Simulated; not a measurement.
# OSe, a composed functional: a self-consistent calculation at fixed positions

Program: an electronic-structure code (development build), plane waves with its own PAW datasets. The cell is a known structure type with other elements put in, at an estimated volume. It was generated, and needn't be a real material.

## Input

Lengths are in Å, energies in eV and positions fractional. Keys for the starting density, mixing and convergence are left out.

```yaml
crystal:
  lattice:
    - [3.158477, 0.0, 0.0]
    - [0.0, 3.158477, 0.0]
    - [0.0, 0.0, 3.158477]
  atoms:
    - { symbol: O, position: [0.0, 0.0, 0.0] }
    - { symbol: Se, position: [0.5, 0.5, 0.5] }
kpoints:
  mp_grid: { grid: [4, 4, 4], shift: [0, 0, 0] }
magnetization:
  spin_polarized: false
scf:
  occupations: { method: fermi_dirac }
hamiltonian:
  pseudopotentials: { kind: paw }
  xc: { preset: r2scan0, exx: 0.227 }
basis:
  ecutwfc: 500
```

## Result

The hybrid ran on the mesh above. Its free energy and density were then corrected to a 6×6×6 mesh, by adding the change that an r2SCAN run showed between the two meshes.

- Free energy: -6039.2664 eV per cell, -3019.6332 eV per atom (its zero depends on the PAW datasets)
- Valence electrons: 22
- k-points at the start of the run: 10
- Spin: not polarised

Electrons near each atom are the smooth valence density's integral over a sphere (radii in Å: O 0.95, Se 1.40). The spheres may overlap, only waves up to 11 Å⁻¹ are summed, and the values aren't ionic charges.

| Atom | Electrons |
|---|---|
| O 1 | 5.31 |
| Se 2 | 14.31 |

Long-wave Fourier components of the smooth valence density, as its integral over the cell times exp(-iG·r), in electrons:

| h k l | d, Å | Re | Im |
|---|---|---|---|
| 0 0 1 | 3.159 | -6.43 | 0.00 |
| 0 1 0 | 3.159 | -6.43 | 0.00 |
| 1 0 0 | 3.159 | -6.43 | 0.00 |
| 0 1 1 | 2.233 | 11.9 | 0.00 |
| 0 1 -1 | 2.233 | 11.9 | 0.00 |
| 1 0 1 | 2.233 | 11.9 | 0.00 |
| 1 0 -1 | 2.233 | 11.9 | 0.00 |
| 1 1 0 | 2.233 | 11.9 | 0.00 |
| 1 -1 0 | 2.233 | 11.9 | 0.00 |
| 1 1 1 | 1.823 | -4.61 | 0.00 |
| 1 1 -1 | 1.823 | -4.61 | 0.00 |
| 1 -1 1 | 1.823 | -4.61 | 0.00 |
| 1 -1 -1 | 1.823 | -4.61 | 0.00 |
| 0 0 2 | 1.579 | 7.99 | 0.00 |

This state isn't known to be the ground state.
